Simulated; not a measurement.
# AsO4CsNa, a composed functional: a self-consistent calculation at fixed positions

Program: an electronic-structure code (development build), plane waves with its own PAW datasets. The system is an isolated atom, molecule or cluster in a periodic box.

## Input

Lengths are in Å, energies in eV and positions fractional. Keys for the starting density, mixing and convergence are left out.

```yaml
crystal:
  lattice:
    - [14.201103, 0.0, 0.0]
    - [0.0, 14.201103, 0.0]
    - [0.0, 0.0, 14.201103]
  atoms:
    - { symbol: As, position: [0.5, 0.5, 0.5] }
    - { symbol: O, position: [0.542321481, 0.5, 0.397258741] }
    - { symbol: O, position: [0.388808576, 0.5, 0.49493925] }
    - { symbol: O, position: [0.5367304, 0.410110288, 0.557395332] }
    - { symbol: O, position: [0.5367304, 0.589889712, 0.557395332] }
    - { symbol: Cs, position: [0.736968677, 0.5, 0.480560293] }
    - { symbol: Na, position: [0.615498457, 0.5, 0.672748301] }
kpoints:
  mp_grid: { grid: [1, 1, 1], shift: [0.0, 0.0, 0.0] }
magnetization:
  spin_polarized: true
scf:
  occupations: { method: fermi_dirac }
hamiltonian:
  pseudopotentials: { kind: paw }
  xc: { exchange: { slater: 0.41, b88: 0.59 }, correlation: vwn5 }
basis:
  ecutwfc: 420
```

## Result

- Free energy: -14257.7925 eV per cell, -2036.8275 eV per atom (its zero depends on the PAW datasets)
- Energy extrapolated to zero smearing: -14257.7025 eV per cell
- Valence electrons: 57
- k-points at the start of the run: 1
- Spin: collinear
- Total spin moment of the cell: about 0.9 μB

Electrons near each atom are the smooth valence density's integral over a sphere (radii in Å: As 1.40, O 0.95, Cs 1.40, Na 1.40). The spheres may overlap, only waves up to 11 Å⁻¹ are summed, and the values aren't ionic charges. The spin moments are the program's own, from other spheres that don't overlap.

| Atom | Electrons | Spin moment, μB |
|---|---|---|
| As 1 | 18.55 | 0.00 |
| O 2 | 5.81 | 0.18 |
| O 3 | 5.75 | 0.33 |
| O 4 | 5.82 | 0.10 |
| O 5 | 5.82 | 0.10 |
| Cs 6 | 6.67 | 0.00 |
| Na 7 | 8.23 | 0.00 |

Long-wave Fourier components of the smooth valence density, as its integral over the cell times exp(-iG·r), in electrons:

| h k l | d, Å | Re | Im |
|---|---|---|---|
| 0 0 1 | 14.201 | -49.2 | 6.85 |
| 0 1 0 | 14.201 | -53.7 | 0.00 |
| 1 0 0 | 14.201 | -44.4 | 13.9 |
| 0 1 1 | 10.042 | 46.3 | -6.08 |
| 0 1 -1 | 10.042 | 46.3 | 6.08 |
| 1 0 1 | 10.042 | 34.3 | -16.0 |
| 1 0 -1 | 10.042 | 42.4 | -4.20 |
| 1 1 0 | 10.042 | 41.6 | -13.0 |
| 1 -1 0 | 10.042 | 41.6 | -13.0 |
| 1 1 1 | 8.199 | -32.0 | 14.4 |
| 1 1 -1 | 8.199 | -39.7 | 4.17 |
| 1 -1 1 | 8.199 | -32.0 | 14.4 |
| 1 -1 -1 | 8.199 | -39.7 | 4.17 |
| 0 0 2 | 7.101 | 32.3 | -6.98 |

This state isn't known to be the ground state.
